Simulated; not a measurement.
# In2Bi4Se8Br2, r2SCAN: a self-consistent calculation at fixed positions

Program: an electronic-structure code (development build), plane waves with its own PAW datasets. The cell is strained, with displaced atoms. It was generated, and needn't be a real material.

## Input

Lengths are in Å, energies in eV and positions fractional. Keys for the starting density, mixing and convergence are left out.

```yaml
crystal:
  lattice:
    - [-0.016508, 4.072463, 0.056183]
    - [10.066112, -2.078026, -0.058923]
    - [-4.587321, 1.9114, -10.128844]
  atoms:
    - { symbol: In, position: [0.821238, 0.104767, 0.455769] }
    - { symbol: In, position: [0.116845, 0.89229, 0.580595] }
    - { symbol: Bi, position: [0.202427, 0.282957, 0.871691] }
    - { symbol: Bi, position: [0.842759, 0.686024, 0.101532] }
    - { symbol: Bi, position: [0.505903, 0.328775, 0.237016] }
    - { symbol: Bi, position: [0.399857, 0.682596, 0.77255] }
    - { symbol: Se, position: [0.279808, 0.932403, 0.364884] }
    - { symbol: Se, position: [0.689761, 0.079151, 0.679937] }
    - { symbol: Se, position: [0.566697, 0.129773, 0.955434] }
    - { symbol: Se, position: [0.403117, 0.830773, 0.011948] }
    - { symbol: Se, position: [0.103095, 0.503839, 0.154364] }
    - { symbol: Se, position: [0.766884, 0.495286, 0.872758] }
    - { symbol: Se, position: [0.946461, 0.146176, 0.22254] }
    - { symbol: Se, position: [0.021314, 0.870483, 0.79326] }
    - { symbol: Br, position: [0.387875, 0.323379, 0.528077] }
    - { symbol: Br, position: [0.604711, 0.689245, 0.471261] }
kpoints:
  mp_grid: { grid: [5, 2, 2], shift: [0.5, 0.5, 0.5] }
magnetization:
  spin_polarized: false
scf:
  occupations: { method: fermi_dirac }
  lower_state_search: "off"
hamiltonian:
  pseudopotentials: { kind: paw }
  xc: r2scan
basis:
  ecutwfc: 500
```

## Result

- Free energy: -110284.9102 eV per cell, -6892.8069 eV per atom (its zero depends on the PAW datasets)
- Energy extrapolated to zero smearing: -110284.9097 eV per cell
- Valence electrons: 228
- k-points at the start of the run: 10
- Spin: not polarised

Electrons near each atom are the smooth valence density's integral over a sphere (radii in Å: In 1.40, Bi 1.40, Se 1.40, Br 1.40). The spheres may overlap, only waves up to 11 Å⁻¹ are summed, and the values aren't ionic charges.

| Atom | Electrons |
|---|---|
| In 1 | 11.45 |
| In 2 | 11.55 |
| Bi 3 | 12.64 |
| Bi 4 | 12.81 |
| Bi 5 | 12.69 |
| Bi 6 | 12.83 |
| Se 7 | 15.16 |
| Se 8 | 15.20 |
| Se 9 | 14.94 |
| Se 10 | 15.16 |
| Se 11 | 15.07 |
| Se 12 | 15.16 |
| Se 13 | 15.07 |
| Se 14 | 15.17 |
| Br 15 | 6.12 |
| Br 16 | 6.15 |

Long-wave Fourier components of the smooth valence density, as the integral over the cell of the density times exp(-iG·r), in electrons:

| h k l | d, Å | Re | Im |
|---|---|---|---|
| 0 0 1 | 10.168 | 28.5 | 7.61 |
| 0 1 0 | 9.181 | 27.7 | 0.11 |
| 0 1 -1 | 8.843 | -14.6 | -6.26 |
| 0 1 1 | 5.746 | -45.1 | 13.5 |
| 0 1 -2 | 5.500 | 0.07 | 2.85 |
| 0 0 2 | 5.084 | -10.8 | 10.2 |
| 0 2 -1 | 5.023 | -9.88 | -3.49 |
| 0 2 0 | 4.590 | -1.86 | -4.56 |
| 0 2 -2 | 4.422 | 8.45 | -0.27 |
| 1 0 0 | 3.973 | 1.50 | -0.04 |
| 1 -1 1 | 3.962 | -10.3 | -2.21 |
| 1 -1 0 | 3.871 | -17.0 | -7.09 |
| 0 1 2 | 3.833 | 18.0 | 15.7 |
| 1 0 1 | 3.804 | -12.1 | -6.26 |

This state isn't known to be the ground state.
